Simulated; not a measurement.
# LaGa3Cu, a composed functional: a self-consistent calculation at fixed positions

Program: an electronic-structure code (development build), plane waves with its own PAW datasets. The cell is a crystal's, with a point defect. It was generated, and needn't be a real material.

## Input

Lengths are in Å, energies in eV and positions fractional. Keys for the starting density, mixing and convergence are left out.

```yaml
crystal:
  lattice:
    - [0.024441, 4.293778, -0.009975]
    - [4.313481, 0.024441, -0.02796]
    - [2.203059, 2.171275, -5.239451]
  atoms:
    - { symbol: La, position: [0.134952, 0.127564, 0.698686] }
    - { symbol: Ga, position: [0.577001, 0.527326, 0.911141] }
    - { symbol: Ga, position: [0.896444, 0.426336, 0.249887] }
    - { symbol: Ga, position: [0.349638, 0.871287, 0.283714] }
    - { symbol: Cu, position: [0.736442, 0.756087, 0.531982] }
kpoints:
  mp_grid: { grid: [5, 5, 4], shift: [0.0, 0.0, 0.5] }
magnetization:
  spin_polarized: false
scf:
  occupations: { method: fermi_dirac, width: 0.0111 }
  lower_state_search: "off"
hamiltonian:
  pseudopotentials: { kind: paw }
  xc: { exchange: r2scan, correlation: pbesol }
basis:
  ecutwfc: 500
```

## Result

- Free energy: -24298.5375 eV per cell, -4859.7075 eV per atom (its zero depends on the PAW datasets)
- Energy extrapolated to zero smearing: -24298.5371 eV per cell
- Valence electrons: 69
- k-points at the start of the run: 50
- Spin: not polarised

Electrons near each atom are the smooth valence density's integral over a sphere (radii in Å: La 1.40, Ga 1.40, Cu 1.40). The spheres may overlap, only waves up to 11 Å⁻¹ are summed, and the values aren't ionic charges.

| Atom | Electrons |
|---|---|
| La 1 | 8.25 |
| Ga 2 | 12.51 |
| Ga 3 | 12.05 |
| Ga 4 | 12.07 |
| Cu 5 | 19.14 |

Long-wave Fourier components of the smooth valence density, as its integral over the cell times exp(-iG·r), in electrons:

| h k l | d, Å | Re | Im |
|---|---|---|---|
| 0 0 1 | 5.220 | -12.1 | -5.74 |
| 0 1 1 | 4.005 | -9.65 | -13.8 |
| 1 0 1 | 3.977 | -9.99 | -12.3 |
| 0 1 0 | 3.968 | -7.67 | 16.6 |
| 1 0 0 | 3.965 | -4.53 | 14.5 |
| 1 1 1 | 3.060 | 10.1 | 2.19 |
| 1 -1 0 | 3.026 | 9.09 | -4.16 |
| 0 1 2 | 2.726 | -2.64 | 6.73 |
| 1 0 2 | 2.710 | -5.12 | 7.81 |
| 1 0 -1 | 2.697 | -0.71 | -3.75 |
| 0 1 -1 | 2.691 | -10.5 | -12.5 |
| 1 1 2 | 2.655 | -1.16 | 27.0 |
| 1 1 0 | 2.626 | -9.40 | -24.6 |
| 1 -1 -1 | 2.624 | -4.16 | -29.8 |

This state isn't known to be the ground state.
